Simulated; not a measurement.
# HgF2, r2SCAN: a self-consistent calculation at fixed positions

Program: an electronic-structure code (development build), plane waves with its own PAW datasets. The cell matches entry 1010580 of the Crystallography Open Database, at 1.000 times its volume per atom.

## Input

Lengths are in Å, energies in eV and positions fractional. Keys for the starting density, mixing and convergence are left out.

```yaml
crystal:
  lattice:
    - [0.0, 2.770447, 2.770447]
    - [2.770447, 0.0, 2.770447]
    - [2.770447, 2.770447, 0.0]
  atoms:
    - { symbol: Hg, position: [0.0, 0.0, 0.0] }
    - { symbol: F, position: [0.25, 0.25, 0.25] }
    - { symbol: F, position: [0.75, 0.75, 0.75] }
kpoints:
  mp_grid: { grid: [6, 6, 6], shift: [0.0, 0.0, 0.0] }
magnetization:
  spin_polarized: false
scf:
  occupations: { method: fermi_dirac }
  lower_state_search: "off"
hamiltonian:
  pseudopotentials: { kind: paw }
  xc: r2scan
basis:
  ecutwfc: 500
```

## Result

- Free energy: -15446.3740 eV per cell, -5148.7913 eV per atom (its zero depends on the PAW datasets)
- Energy extrapolated to zero smearing: -15446.3739 eV per cell
- Valence electrons: 34
- k-points at the start of the run: 16
- Spin: not polarised

Electrons near each atom are the smooth valence density's integral over a sphere (radii in Å: Hg 1.40, F 0.96). The spheres may overlap, only waves up to 11 Å⁻¹ are summed, and the values aren't ionic charges.

| Atom | Electrons |
|---|---|
| Hg 1 | 18.26 |
| F 2 | 6.68 |
| F 3 | 6.68 |

Long-wave Fourier components of the smooth valence density, as its integral over the cell times exp(-iG·r), in electrons:

| h k l | d, Å | Re | Im |
|---|---|---|---|
| 0 0 1 | 3.199 | 13.1 | 0.00 |
| 0 1 0 | 3.199 | 13.1 | 0.00 |
| 1 0 0 | 3.199 | 13.1 | 0.00 |
| 1 1 1 | 3.199 | 13.1 | 0.00 |
| 0 1 1 | 2.770 | 1.17 | 0.00 |
| 1 0 1 | 2.770 | 1.17 | 0.00 |
| 1 1 0 | 2.770 | 1.17 | 0.00 |
| 0 1 -1 | 1.959 | 15.4 | 0.00 |
| 1 0 -1 | 1.959 | 15.4 | 0.00 |
| 1 1 2 | 1.959 | 15.4 | 0.00 |
| 1 2 1 | 1.959 | 15.4 | 0.00 |
| 1 -1 0 | 1.959 | 15.4 | 0.00 |
| 2 1 1 | 1.959 | 15.4 | 0.00 |
| 0 1 2 | 1.671 | 5.69 | 0.00 |

This state isn't known to be the ground state.
